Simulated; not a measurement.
# Zn2P2Ca, PBE: a self-consistent calculation at fixed positions

Program: an electronic-structure code (development build), plane waves with its own PAW datasets. The cell matches entry 7221217 of the Crystallography Open Database, at 0.973 times its volume per atom.

## Input

Lengths are in Å, energies in eV and positions fractional. Keys for the starting density, mixing and convergence are left out.

```yaml
crystal:
  lattice:
    - [2.000515, 3.464992, 0.0]
    - [-2.000515, 3.464992, 0.0]
    - [0.0, 0.0, 6.773411]
  atoms:
    - { symbol: Zn, position: [0.3333, 0.3334, 0.6318] }
    - { symbol: Zn, position: [0.6667, 0.6666, 0.3682] }
    - { symbol: P, position: [0.3333, 0.3334, 0.2606] }
    - { symbol: P, position: [0.6667, 0.6666, 0.7394] }
    - { symbol: Ca, position: [0.0, 0.0, 0.0] }
kpoints:
  mp_grid: { grid: [5, 5, 3], shift: [0.0, 0.0, 0.5] }
magnetization:
  spin_polarized: false
scf:
  occupations: { method: fermi_dirac }
  lower_state_search: "off"
hamiltonian:
  pseudopotentials: { kind: paw }
  xc: pbe
basis:
  ecutwfc: 420
```

## Result

- Free energy: -9969.8249 eV per cell, -1993.9650 eV per atom (its zero depends on the PAW datasets)
- Energy extrapolated to zero smearing: -9969.8244 eV per cell
- Valence electrons: 44
- k-points at the start of the run: 24
- Spin: not polarised

Electrons near each atom are the smooth valence density's integral over a sphere (radii in Å: Zn 1.40, P 1.39, Ca 1.40). The spheres may overlap, only waves up to 11 Å⁻¹ are summed, and the values aren't ionic charges.

| Atom | Electrons |
|---|---|
| Zn 1 | 11.36 |
| Zn 2 | 11.36 |
| P 3 | 4.69 |
| P 4 | 4.69 |
| Ca 5 | 8.48 |

Long-wave Fourier components of the smooth valence density, as its integral over the cell times exp(-iG·r), in electrons:

| h k l | d, Å | Re | Im |
|---|---|---|---|
| 0 0 1 | 6.773 | -6.82 | 0.00 |
| 0 1 0 | 3.465 | -5.21 | 0.00 |
| 1 0 0 | 3.465 | -5.20 | 0.00 |
| 1 1 0 | 3.465 | -5.20 | 0.00 |
| 0 1 1 | 3.085 | 19.2 | 0.00 |
| 0 1 -1 | 3.085 | 4.09 | 0.00 |
| 1 0 1 | 3.085 | 19.1 | 0.00 |
| 1 0 -1 | 3.085 | 4.08 | 0.00 |
| 1 1 1 | 3.085 | 4.08 | 0.00 |
| 1 1 -1 | 3.085 | 19.1 | 0.00 |
| 0 1 2 | 2.422 | -6.35 | 0.00 |
| 0 1 -2 | 2.422 | 18.7 | 0.00 |
| 1 0 2 | 2.422 | -6.35 | 0.00 |
| 1 0 -2 | 2.422 | 18.7 | 0.00 |

This state isn't known to be the ground state.
